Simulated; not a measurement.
# K4RuSb2, r2SCAN +U: a self-consistent calculation at fixed positions

Program: an electronic-structure code (development build), plane waves with its own PAW datasets. The cell is a known structure type with other elements put in, at an estimated volume. It was generated, and needn't be a real material.

## Input

Lengths are in Å, energies in eV and positions fractional. Keys for the starting density, mixing and convergence are left out.

```yaml
crystal:
  lattice:
    - [2.876565, 4.982358, 0.0]
    - [-2.876565, 4.982358, 0.0]
    - [0.0, -3.321568, 9.122563]
  atoms:
    - { symbol: K, position: [0.3891, 0.3891, 0.1673] }
    - { symbol: K, position: [0.6109, 0.6109, 0.8327] }
    - { symbol: Ru, position: [0.0, 0.0, 0.0] }
    - { symbol: Sb, position: [0.0883, 0.0883, 0.2649] }
    - { symbol: Sb, position: [0.9117, 0.9117, 0.7351] }
    - { symbol: K, position: [0.208, 0.208, 0.624] }
    - { symbol: K, position: [0.792, 0.792, 0.376] }
kpoints:
  mp_grid: { grid: [4, 4, 2], shift: [0.5, 0.5, 0.5] }
magnetization:
  spin_polarized: false
scf:
  occupations: { method: fermi_dirac }
  lower_state_search: "off"
hamiltonian:
  pseudopotentials: { kind: paw }
  xc: r2scan
  hubbard:
    projectors: all-electron-ortho-atomic
    sites: [{ species: Ru, l: d, u_eff: 3.86 }]
basis:
  ecutwfc: 500
```

## Result

- Free energy: -25056.3605 eV per cell, -3579.4801 eV per atom (its zero depends on the PAW datasets)
- Energy extrapolated to zero smearing: -25056.3570 eV per cell
- Valence electrons: 82
- k-points at the start of the run: 10
- Spin: not polarised

Electrons near each atom are the smooth valence density's integral over a sphere (radii in Å: K 1.40, Ru 1.40, Sb 1.40). The spheres may overlap, only waves up to 11 Å⁻¹ are summed, and the values aren't ionic charges.

| Atom | Electrons |
|---|---|
| K 1 | 7.84 |
| K 2 | 7.84 |
| Ru 3 | 15.05 |
| Sb 4 | 13.34 |
| Sb 5 | 13.34 |
| K 6 | 7.86 |
| K 7 | 7.86 |

Eigenvalues of the Hubbard occupation matrices (for one spin):

- Ru 3 4d: 0.42 0.43 0.90 0.99 0.99

Long-wave Fourier components of the smooth valence density, as its integral over the cell times exp(-iG·r), in electrons:

| h k l | d, Å | Re | Im |
|---|---|---|---|
| 0 0 1 | 9.123 | 9.09 | 0.00 |
| 1 0 0 | 4.902 | 26.9 | 0.00 |
| 0 1 0 | 4.902 | 26.9 | 0.00 |
| 1 1 -1 | 4.902 | 26.9 | 0.00 |
| 1 0 -1 | 4.682 | 14.2 | 0.00 |
| 1 1 0 | 4.682 | 14.2 | 0.00 |
| 0 1 -1 | 4.682 | 14.2 | 0.00 |
| 0 0 2 | 4.561 | -16.8 | 0.00 |
| 1 0 1 | 4.028 | -7.03 | 0.00 |
| 0 1 1 | 4.028 | -7.03 | 0.00 |
| 1 1 -2 | 4.028 | -7.03 | 0.00 |
| 1 0 -2 | 3.684 | 14.5 | 0.00 |
| 1 1 1 | 3.684 | 14.5 | 0.00 |
| 0 1 -2 | 3.684 | 14.5 | 0.00 |

This state isn't known to be the ground state.
